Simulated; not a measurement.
# Cs2Ag2Te6, PBE: a self-consistent calculation at fixed positions

Program: an electronic-structure code (development build), plane waves with its own PAW datasets. The cell is a known structure type with other elements put in, then strained and with its atoms displaced. It was generated, and needn't be a real material.

## Input

Lengths are in Å, energies in eV and positions fractional. Keys for the starting density, mixing and convergence are left out.

```yaml
crystal:
  lattice:
    - [3.906669, 6.611441, -0.020362]
    - [-3.923498, 6.621157, 0.053382]
    - [-0.064335, 0.016632, 6.805037]
  atoms:
    - { symbol: Cs, position: [0.281856, 0.379967, 0.617565] }
    - { symbol: Cs, position: [0.748256, 0.631846, 0.161425] }
    - { symbol: Ag, position: [0.98022, 0.99792, 0.404676] }
    - { symbol: Ag, position: [0.993493, 0.028967, 0.913438] }
    - { symbol: Te, position: [0.347317, 0.883532, 0.625924] }
    - { symbol: Te, position: [0.169191, 0.158373, 0.115524] }
    - { symbol: Te, position: [0.790904, 0.343025, 0.65286] }
    - { symbol: Te, position: [0.680046, 0.169795, 0.090105] }
    - { symbol: Te, position: [0.810834, 0.831771, 0.659121] }
    - { symbol: Te, position: [0.183708, 0.643705, 0.098744] }
kpoints:
  mp_grid: { grid: [3, 3, 3], shift: [0.5, 0.0, 0.5] }
magnetization:
  spin_polarized: false
scf:
  occupations: { method: fermi_dirac }
  lower_state_search: "off"
hamiltonian:
  pseudopotentials: { kind: paw }
  xc: pbe
basis:
  ecutwfc: 420
```

## Result

- Free energy: -68402.7196 eV per cell, -6840.2720 eV per atom (its zero depends on the PAW datasets)
- Energy extrapolated to zero smearing: -68402.5447 eV per cell
- Valence electrons: 152
- k-points at the start of the run: 14
- Spin: not polarised

Electrons near each atom are the smooth valence density's integral over a sphere (radii in Å: Cs 1.40, Ag 1.40, Te 1.40). The spheres may overlap, only waves up to 11 Å⁻¹ are summed, and the values aren't ionic charges.

| Atom | Electrons |
|---|---|
| Cs 1 | 6.70 |
| Cs 2 | 6.71 |
| Ag 3 | 17.97 |
| Ag 4 | 18.34 |
| Te 5 | 13.94 |
| Te 6 | 14.08 |
| Te 7 | 13.99 |
| Te 8 | 14.07 |
| Te 9 | 13.98 |
| Te 10 | 14.00 |

Long-wave Fourier components of the smooth valence density, as its integral over the cell times exp(-iG·r), in electrons:

| h k l | d, Å | Re | Im |
|---|---|---|---|
| 0 0 1 | 6.804 | 7.39 | 6.30 |
| 0 1 0 | 6.745 | 39.9 | -5.65 |
| 1 0 0 | 6.731 | 40.3 | 5.66 |
| 1 1 0 | 6.616 | 36.0 | -0.98 |
| 0 1 1 | 4.836 | -6.95 | -10.2 |
| 1 0 -1 | 4.818 | 17.5 | -3.99 |
| 1 1 1 | 4.755 | 14.2 | 7.55 |
| 1 0 1 | 4.753 | -4.97 | -12.3 |
| 0 1 -1 | 4.746 | 5.23 | -15.0 |
| 1 1 -1 | 4.732 | -3.41 | 10.4 |
| 1 -1 0 | 3.915 | 14.2 | 2.57 |
| 1 2 0 | 3.847 | 11.8 | -19.2 |
| 2 1 0 | 3.839 | 13.8 | 8.92 |
| 1 -1 -1 | 3.421 | -3.06 | 6.52 |

This state isn't known to be the ground state.
